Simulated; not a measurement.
# Si2As4Pb2, PBE with spin-orbit coupling: a self-consistent calculation at fixed positions

Program: an electronic-structure code (development build), plane waves with its own PAW datasets. The cell is a known structure type with other elements put in, at an estimated volume. It was generated, and needn't be a real material.

## Input

Lengths are in Å, energies in eV and positions fractional. Keys for the starting density, mixing and convergence are left out.

```yaml
crystal:
  lattice:
    - [0.0, 6.013997, 0.0]
    - [6.013997, 0.0, 0.0]
    - [3.006999, 3.006999, -6.013997]
  atoms:
    - { symbol: Si, position: [0.5, 0.5, 0.0] }
    - { symbol: Si, position: [0.25, 0.75, 0.5] }
    - { symbol: As, position: [0.375, 0.362, 0.75] }
    - { symbol: As, position: [0.638, 0.125, 0.25] }
    - { symbol: As, position: [0.875, 0.888, 0.75] }
    - { symbol: As, position: [0.112, 0.625, 0.25] }
    - { symbol: Pb, position: [0.0, 0.0, 0.0] }
    - { symbol: Pb, position: [0.75, 0.25, 0.5] }
kpoints:
  mp_grid: { grid: [4, 4, 3], shift: [0.0, 0.0, 0.0] }
magnetization:
  noncollinear: true
  spin_orbit: true
scf:
  occupations: { method: gaussian, width: 0.0552 }
hamiltonian:
  pseudopotentials: { kind: paw_fr }
  xc: pbe
basis:
  ecutwfc: 420
```

## Result

- Free energy: -44581.9367 eV per cell, -5572.7421 eV per atom (its zero depends on the PAW datasets)
- Energy extrapolated to zero smearing: -44581.9299 eV per cell
- Valence electrons: 96
- k-points at the start of the run: 17
- Spin: spinor wavefunctions, with every site's spin moment under 0.01 μB

Electrons near each atom are the smooth valence density's integral over a sphere (radii in Å: Si 1.40, As 1.40, Pb 1.40). The spheres may overlap, only waves up to 11 Å⁻¹ are summed, and the values aren't ionic charges.

| Atom | Electrons |
|---|---|
| Si 1 | 2.97 |
| Si 2 | 2.97 |
| As 3 | 14.12 |
| As 4 | 14.12 |
| As 5 | 14.12 |
| As 6 | 14.12 |
| Pb 7 | 12.34 |
| Pb 8 | 12.34 |

Long-wave Fourier components of the smooth valence density, as its integral over the cell times exp(-iG·r), in electrons:

| h k l | d, Å | Re | Im |
|---|---|---|---|
| 0 1 1 | 5.379 | 10.0 | 10.0 |
| 1 0 1 | 5.379 | 10.0 | -10.0 |
| 0 1 0 | 5.379 | 10.0 | -10.0 |
| 1 0 0 | 5.379 | 10.0 | 10.0 |
| 1 1 0 | 3.472 | 20.1 | 43.8 |
| 1 1 2 | 3.472 | 20.1 | -43.8 |
| 1 -1 1 | 3.472 | 20.1 | 43.8 |
| 1 -1 -1 | 3.472 | 20.1 | -43.8 |
| 0 1 2 | 3.336 | 5.71 | -5.71 |
| 0 1 -1 | 3.336 | 5.71 | 5.71 |
| 1 0 2 | 3.336 | 5.71 | 5.71 |
| 1 0 -1 | 3.336 | 5.71 | -5.71 |
| 0 0 2 | 3.007 | -23.2 | 0.01 |
| 0 2 1 | 3.007 | -22.9 | -0.02 |

This state isn't known to be the ground state.
